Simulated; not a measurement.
# F4Cu2Rb2, PBEsol +U: a self-consistent calculation at fixed positions

Program: an electronic-structure code (development build), plane waves with its own PAW datasets. The cell is a known structure type with other elements put in, at an estimated volume. It was generated, and needn't be a real material.

## Input

Lengths are in Å, energies in eV and positions fractional. Keys for the starting density, mixing and convergence are left out.

```yaml
crystal:
  lattice:
    - [9.13527729, 0.0, 0.0]
    - [0.0, 4.56763864, 0.0]
    - [0.0, 0.0, 5.03533734]
  atoms:
    - { symbol: F, position: [0.0, 0.0, 0.378], spin: 0.0 }
    - { symbol: F, position: [0.5, 0.0, 0.378], spin: 0.0 }
    - { symbol: F, position: [0.0, 0.0, 0.622], spin: 0.0 }
    - { symbol: F, position: [0.5, 0.0, 0.622], spin: 0.0 }
    - { symbol: Cu, position: [0.0, 0.0, 0.0], spin: 1.0 }
    - { symbol: Cu, position: [0.5, 0.0, 0.0], spin: 1.0 }
    - { symbol: Rb, position: [0.25, 0.5, 0.5], spin: 0.0 }
    - { symbol: Rb, position: [0.75, 0.5, 0.5], spin: 0.0 }
kpoints:
  mp_grid: { grid: [2, 4, 4], shift: [0.0, 0.5, 0.0] }
magnetization:
  spin_polarized: true
scf:
  occupations: { method: fermi_dirac }
  lower_state_search: "off"
hamiltonian:
  pseudopotentials: { kind: paw }
  xc: pbesol
  hubbard:
    projectors: all-electron-ortho-atomic
    sites: [{ species: Cu, l: d, u_eff: 1.93 }]
basis:
  ecutwfc: 420
```

## Result

- Free energy: -22794.7172 eV per cell, -2849.3397 eV per atom (its zero depends on the PAW datasets)
- Energy extrapolated to zero smearing: -22794.6969 eV per cell
- Valence electrons: 84
- k-points at the start of the run: 12
- Spin: collinear, with every site's spin moment under 0.01 μB

Electrons near each atom are the smooth valence density's integral over a sphere (radii in Å: F 0.96, Cu 1.40, Rb 1.40). The spheres may overlap, only waves up to 11 Å⁻¹ are summed, and the values aren't ionic charges.

| Atom | Electrons |
|---|---|
| F 1 | 7.24 |
| F 2 | 7.24 |
| F 3 | 7.24 |
| F 4 | 7.24 |
| Cu 5 | 18.62 |
| Cu 6 | 18.62 |
| Rb 7 | 7.45 |
| Rb 8 | 7.45 |

Long-wave Fourier components of the smooth valence density, as its integral over the cell times exp(-iG·r), in electrons:

| h k l | d, Å | Re | Im |
|---|---|---|---|
| 0 0 1 | 5.035 | 3.76 | 0.00 |
| 2 0 0 | 4.568 | 46.1 | 0.00 |
| 0 1 0 | 4.568 | 46.1 | 0.00 |
| 2 0 1 | 3.383 | 24.1 | 0.00 |
| 2 0 -1 | 3.383 | 24.1 | 0.00 |
| 0 1 1 | 3.383 | 24.1 | 0.00 |
| 0 1 -1 | 3.383 | 24.1 | 0.00 |
| 2 1 0 | 3.230 | 61.1 | 0.00 |
| 2 -1 0 | 3.230 | 61.1 | 0.00 |
| 2 1 1 | 2.719 | 6.10 | 0.00 |
| 2 1 -1 | 2.719 | 6.10 | 0.00 |
| 2 -1 1 | 2.719 | 6.10 | 0.00 |
| 2 -1 -1 | 2.719 | 6.10 | 0.00 |
| 0 0 2 | 2.518 | 33.5 | 0.00 |

This state isn't known to be the ground state.
